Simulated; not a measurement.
# Cu2Si2Ho2, PBE: a self-consistent calculation at fixed positions

Program: an electronic-structure code (development build), plane waves with its own PAW datasets. The cell matches entry 1542218 of the Crystallography Open Database, at 1.004 times its volume per atom.

## Input

Lengths are in Å, energies in eV and positions fractional. Keys for the starting density, mixing and convergence are left out.

```yaml
crystal:
  lattice:
    - [4.142749, 0.0, 0.0]
    - [-2.071374, 3.587729, 0.0]
    - [0.0, 0.0, 7.36522]
  atoms:
    - { symbol: Cu, position: [0.3333, 0.6667, 0.25] }
    - { symbol: Cu, position: [0.6666, 0.3333, 0.75] }
    - { symbol: Si, position: [0.3333, 0.6667, 0.75] }
    - { symbol: Si, position: [0.6666, 0.3333, 0.25] }
    - { symbol: Ho, position: [0.0, 0.0, 0.0] }
    - { symbol: Ho, position: [0.0, 0.0, 0.5] }
kpoints:
  mp_grid: { grid: [5, 5, 3], shift: [0.0, 0.0, 0.5] }
magnetization:
  spin_polarized: false
scf:
  occupations: { method: fermi_dirac }
  lower_state_search: "off"
hamiltonian:
  pseudopotentials: { kind: paw }
  xc: pbe
basis:
  ecutwfc: 420
```

## Result

- Free energy: -37159.3262 eV per cell, -6193.2210 eV per atom (its zero depends on the PAW datasets)
- Energy extrapolated to zero smearing: -37158.6452 eV per cell
- Valence electrons: 88
- k-points at the start of the run: 18
- Spin: not polarised

Electrons near each atom are the smooth valence density's integral over a sphere (radii in Å: Cu 1.40, Si 1.40, Ho 1.40). The spheres may overlap, only waves up to 11 Å⁻¹ are summed, and the values aren't ionic charges.

| Atom | Electrons |
|---|---|
| Cu 1 | 18.78 |
| Cu 2 | 18.78 |
| Si 3 | 3.46 |
| Si 4 | 3.46 |
| Ho 5 | 18.99 |
| Ho 6 | 18.99 |

Long-wave Fourier components of the smooth valence density, as its integral over the cell times exp(-iG·r), in electrons:

| h k l | d, Å | Re | Im |
|---|---|---|---|
| 0 0 2 | 3.683 | -4.37 | 0.00 |
| 0 1 0 | 3.588 | 12.9 | 0.00 |
| 1 0 0 | 3.588 | 12.9 | -0.01 |
| 1 -1 0 | 3.588 | 12.9 | -0.01 |
| 0 1 1 | 3.225 | 23.7 | 0.00 |
| 0 1 -1 | 3.225 | -23.7 | 0.00 |
| 1 0 1 | 3.225 | -23.7 | -0.01 |
| 1 0 -1 | 3.225 | 23.7 | 0.01 |
| 1 -1 1 | 3.225 | 23.7 | 0.01 |
| 1 -1 -1 | 3.225 | -23.7 | -0.01 |
| 0 1 2 | 2.570 | 38.2 | 0.00 |
| 0 1 -2 | 2.570 | 38.2 | 0.00 |
| 1 0 2 | 2.570 | 38.2 | 0.00 |
| 1 0 -2 | 2.570 | 38.2 | 0.00 |

This state isn't known to be the ground state.
